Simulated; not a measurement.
# F, PBE: a self-consistent calculation at fixed positions

Program: an electronic-structure code (development build), plane waves with its own PAW datasets. The system is an isolated atom, molecule or cluster in a periodic box.

## Input

Lengths are in Å, energies in eV and positions fractional. Keys for the starting density, mixing and convergence are left out.

```yaml
crystal:
  lattice:
    - [11.182676, 0.0, 0.0]
    - [0.0, 11.268841, 0.0]
    - [0.0, 0.0, 9.370239]
  atoms:
    - { symbol: F, position: [0.684733, 0.920894, 0.179126] }
kpoints:
  mp_grid: { grid: [1, 1, 1], shift: [0.0, 0.0, 0.0] }
magnetization:
  spin_polarized: false
scf:
  occupations: { method: gaussian, width: 0.2745 }
  lower_state_search: "off"
hamiltonian:
  pseudopotentials: { kind: paw }
  xc: pbe
basis:
  ecutwfc: 420
```

## Result

- Free energy: -804.0510 eV per cell, -804.0510 eV per atom (its zero depends on the PAW datasets)
- Energy extrapolated to zero smearing: -803.9055 eV per cell
- Valence electrons: 7
- k-points at the start of the run: 1
- Spin: not polarised

Electrons near each atom are the smooth valence density's integral over a sphere (radii in Å: F 0.96). The spheres may overlap, only waves up to 11 Å⁻¹ are summed, and the values aren't ionic charges.

| Atom | Electrons |
|---|---|
| F 1 | 6.24 |

Long-wave Fourier components of the smooth valence density, as its integral over the cell times exp(-iG·r), in electrons:

| h k l | d, Å | Re | Im |
|---|---|---|---|
| 0 1 0 | 11.269 | 6.02 | 3.27 |
| 1 0 0 | 11.183 | -2.73 | 6.28 |
| 0 0 1 | 9.370 | 2.92 | -6.12 |
| 1 1 0 | 7.938 | -5.28 | 4.13 |
| 1 -1 0 | 7.938 | 0.58 | 6.67 |
| 0 1 1 | 7.205 | 5.37 | -3.90 |
| 0 1 -1 | 7.205 | -0.34 | 6.62 |
| 1 0 1 | 7.182 | 4.35 | 5.01 |
| 1 0 -1 | 7.182 | -6.63 | 0.23 |
| 1 1 1 | 6.057 | 1.41 | 6.34 |
| 1 1 -1 | 6.057 | -5.81 | -2.89 |
| 1 -1 1 | 6.057 | 6.08 | 2.28 |
| 1 -1 -1 | 6.057 | -5.60 | 3.30 |
| 0 2 0 | 5.634 | 3.50 | 5.38 |

This state isn't known to be the ground state.
